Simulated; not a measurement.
# Sc4Ni4Ge4, r2SCAN: a self-consistent calculation at fixed positions

Program: an electronic-structure code (development build), plane waves with its own PAW datasets. The cell is a known structure type with other elements put in, then strained and with its atoms displaced. It was generated, and needn't be a real material.

## Input

Lengths are in Å, energies in eV and positions fractional. Keys for the starting density, mixing and convergence are left out.

```yaml
crystal:
  lattice:
    - [6.563221, -0.006866, 0.001063]
    - [-0.004326, 4.152768, -0.009832]
    - [0.001155, -0.016949, 7.13701]
  atoms:
    - { symbol: Sc, position: [0.015914, 0.210762, 0.173744] }
    - { symbol: Sc, position: [0.494116, 0.74652, 0.697656] }
    - { symbol: Sc, position: [0.527835, 0.232489, 0.358734] }
    - { symbol: Sc, position: [0.994753, 0.763301, 0.793598] }
    - { symbol: Ni, position: [0.127719, 0.227953, 0.559432] }
    - { symbol: Ni, position: [0.350833, 0.807043, 0.041282] }
    - { symbol: Ni, position: [0.671558, 0.276979, 0.910368] }
    - { symbol: Ni, position: [0.874418, 0.734892, 0.452298] }
    - { symbol: Ge, position: [0.772685, 0.185761, 0.643238] }
    - { symbol: Ge, position: [0.717432, 0.7819, 0.117427] }
    - { symbol: Ge, position: [0.246124, 0.270781, 0.869128] }
    - { symbol: Ge, position: [0.203731, 0.746157, 0.366784] }
kpoints:
  mp_grid: { grid: [3, 4, 3], shift: [0.5, 0.5, 0.0] }
magnetization:
  spin_polarized: false
scf:
  occupations: { method: fermi_dirac }
  lower_state_search: "off"
hamiltonian:
  pseudopotentials: { kind: paw }
  xc: r2scan
basis:
  ecutwfc: 500
```

## Result

- Free energy: -49162.3246 eV per cell, -4096.8604 eV per atom (its zero depends on the PAW datasets)
- Energy extrapolated to zero smearing: -49162.1706 eV per cell
- Valence electrons: 172
- k-points at the start of the run: 18
- Spin: not polarised

Electrons near each atom are the smooth valence density's integral over a sphere (radii in Å: Sc 1.40, Ni 1.38, Ge 1.40). The spheres may overlap, only waves up to 11 Å⁻¹ are summed, and the values aren't ionic charges.

| Atom | Electrons |
|---|---|
| Sc 1 | 9.57 |
| Sc 2 | 9.59 |
| Sc 3 | 9.49 |
| Sc 4 | 9.73 |
| Ni 5 | 17.87 |
| Ni 6 | 17.74 |
| Ni 7 | 17.96 |
| Ni 8 | 17.86 |
| Ge 9 | 13.73 |
| Ge 10 | 13.18 |
| Ge 11 | 13.30 |
| Ge 12 | 13.30 |

Long-wave Fourier components of the smooth valence density, as its integral over the cell times exp(-iG·r), in electrons:

| h k l | d, Å | Re | Im |
|---|---|---|---|
| 0 0 1 | 7.137 | -1.74 | 9.66 |
| 1 0 0 | 6.563 | 8.98 | 1.92 |
| 1 0 1 | 4.832 | -31.4 | -2.15 |
| 1 0 -1 | 4.830 | -23.4 | 0.11 |
| 0 1 0 | 4.153 | 11.8 | 0.39 |
| 0 1 -1 | 3.597 | -24.8 | 3.30 |
| 0 1 1 | 3.582 | 26.9 | -1.21 |
| 0 0 2 | 3.568 | 21.3 | 5.06 |
| 1 -1 0 | 3.513 | -2.35 | 0.78 |
| 1 1 0 | 3.506 | 3.01 | -2.69 |
| 2 0 0 | 3.282 | -24.1 | -8.33 |
| 1 -1 1 | 3.157 | -18.2 | 5.10 |
| 1 1 -1 | 3.152 | 10.7 | -16.7 |
| 1 -1 -1 | 3.146 | -9.27 | 3.80 |

This state isn't known to be the ground state.
